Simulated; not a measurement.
# K4HgP2, a composed functional: a self-consistent calculation at fixed positions

Program: an electronic-structure code (development build), plane waves with its own PAW datasets. The cell is strained, with displaced atoms. It was generated, and needn't be a real material.

## Input

Lengths are in Å, energies in eV and positions fractional. Keys for the starting density, mixing and convergence are left out.

```yaml
crystal:
  lattice:
    - [2.858843, 4.795226, 0.010193]
    - [-2.728289, 4.719851, -0.025183]
    - [0.012577, -3.185413, 9.085886]
  atoms:
    - { symbol: K, position: [0.386145, 0.35614, 0.178629] }
    - { symbol: K, position: [0.650622, 0.571172, 0.804998] }
    - { symbol: Hg, position: [0.049954, 0.011371, 0.035807] }
    - { symbol: P, position: [0.099717, 0.138718, 0.290542] }
    - { symbol: P, position: [0.963367, 0.860527, 0.747327] }
    - { symbol: K, position: [0.167408, 0.226451, 0.622356] }
    - { symbol: K, position: [0.779607, 0.815829, 0.351843] }
kpoints:
  mp_grid: { grid: [4, 4, 2], shift: [0.0, 0.0, 0.0] }
magnetization:
  spin_polarized: false
scf:
  occupations: { method: fermi_dirac }
  lower_state_search: "off"
hamiltonian:
  pseudopotentials: { kind: paw }
  xc: { exchange: { rpbe: 0.19, b88: 0.81 }, correlation: lda }
basis:
  ecutwfc: 420
```

## Result

- Free energy: -21746.9389 eV per cell, -3106.7056 eV per atom (its zero depends on the PAW datasets)
- Energy extrapolated to zero smearing: -21746.9380 eV per cell
- Valence electrons: 66
- k-points at the start of the run: 20
- Spin: not polarised

Electrons near each atom are the smooth valence density's integral over a sphere (radii in Å: K 1.40, Hg 1.40, P 1.39). The spheres may overlap, only waves up to 11 Å⁻¹ are summed, and the values aren't ionic charges.

| Atom | Electrons |
|---|---|
| K 1 | 7.89 |
| K 2 | 7.87 |
| Hg 3 | 18.73 |
| P 4 | 4.59 |
| P 5 | 4.35 |
| K 6 | 7.88 |
| K 7 | 7.87 |

Long-wave Fourier components of the smooth valence density, as its integral over the cell times exp(-iG·r), in electrons:

| h k l | d, Å | Re | Im |
|---|---|---|---|
| 0 0 1 | 9.080 | 12.7 | -4.53 |
| 1 0 0 | 4.806 | 17.7 | -4.60 |
| 1 1 -1 | 4.688 | 11.8 | -3.91 |
| 0 1 0 | 4.679 | 14.3 | -4.05 |
| 1 0 -1 | 4.576 | 11.2 | -3.57 |
| 0 0 2 | 4.540 | -3.42 | -6.50 |
| 0 1 -1 | 4.511 | 12.3 | 6.18 |
| 1 1 0 | 4.486 | 6.80 | -6.63 |
| 1 0 1 | 3.981 | 3.90 | -4.52 |
| 1 1 -2 | 3.905 | 11.0 | -0.31 |
| 0 1 1 | 3.879 | 5.44 | -7.10 |
| 1 0 -2 | 3.616 | 30.8 | -0.79 |
| 0 1 -2 | 3.607 | 30.9 | 2.59 |
| 1 1 1 | 3.577 | 28.9 | -3.48 |

This state isn't known to be the ground state.
